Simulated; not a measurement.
# Cu2Se2, ωPBEh: a self-consistent calculation at fixed positions

Program: an electronic-structure code (development build), plane waves with its own PAW datasets. The cell is a known structure type with other elements put in, at an estimated volume. It was generated, and needn't be a real material.

## Input

Lengths are in Å, energies in eV and positions fractional. Keys for the starting density, mixing and convergence are left out.

```yaml
crystal:
  lattice:
    - [3.73643, 0.0, 0.0]
    - [-1.868215, 3.235846, 0.0]
    - [0.0, 0.0, 6.020803]
  atoms:
    - { symbol: Cu, position: [0.3333, 0.6667, 0.0], spin: 1.0 }
    - { symbol: Cu, position: [0.6666, 0.3333, 0.5], spin: -1.0 }
    - { symbol: Se, position: [0.3333, 0.6667, 0.375] }
    - { symbol: Se, position: [0.6666, 0.3333, 0.875] }
kpoints:
  mp_grid: { grid: [3, 3, 2], shift: [0, 0, 0] }
magnetization:
  spin_polarized: true
scf:
  occupations: { method: fermi_dirac }
hamiltonian:
  pseudopotentials: { kind: paw }
  xc: wpbeh
basis:
  ecutwfc: 420
```

## Result

The hybrid ran on the mesh above. Its free energy and density were then corrected to a 6×6×3 mesh, by adding the change that a PBE run showed between the two meshes.

- Free energy: -24189.4133 eV per cell, -6047.3533 eV per atom (its zero depends on the PAW datasets)
- Valence electrons: 70
- k-points at the start of the run: 8
- Spin: collinear
- Total spin moment of the cell: about 0.3 μB

Electrons near each atom are the smooth valence density's integral over a sphere (radii in Å: Cu 1.40, Se 1.40). The spheres may overlap, only waves up to 11 Å⁻¹ are summed, and the values aren't ionic charges. The spin moments are the program's own, from other spheres that don't overlap.

| Atom | Electrons | Spin moment, μB |
|---|---|---|
| Cu 1 | 19.11 | 0.05 |
| Cu 2 | 19.11 | 0.05 |
| Se 3 | 15.32 | 0.04 |
| Se 4 | 15.32 | 0.04 |

Long-wave Fourier components of the smooth valence density, as its integral over the cell times exp(-iG·r), in electrons:

| h k l | d, Å | Re | Im |
|---|---|---|---|
| 0 1 0 | 3.236 | -26.4 | 0.00 |
| 1 0 0 | 3.236 | -26.4 | -0.01 |
| 1 -1 0 | 3.236 | -26.4 | -0.01 |
| 0 0 2 | 3.010 | 29.2 | 21.7 |
| 0 1 1 | 2.850 | 12.8 | 11.8 |
| 0 1 -1 | 2.850 | -12.8 | 11.8 |
| 1 0 1 | 2.850 | -12.8 | -11.8 |
| 1 0 -1 | 2.850 | 12.9 | -11.8 |
| 1 -1 1 | 2.850 | 12.8 | 11.8 |
| 1 -1 -1 | 2.850 | -12.9 | 11.8 |
| 0 1 2 | 2.204 | -12.2 | -8.54 |
| 0 1 -2 | 2.204 | -12.2 | 8.54 |
| 1 0 2 | 2.204 | -12.2 | -8.54 |
| 1 0 -2 | 2.204 | -12.3 | 8.53 |

This state isn't known to be the ground state.
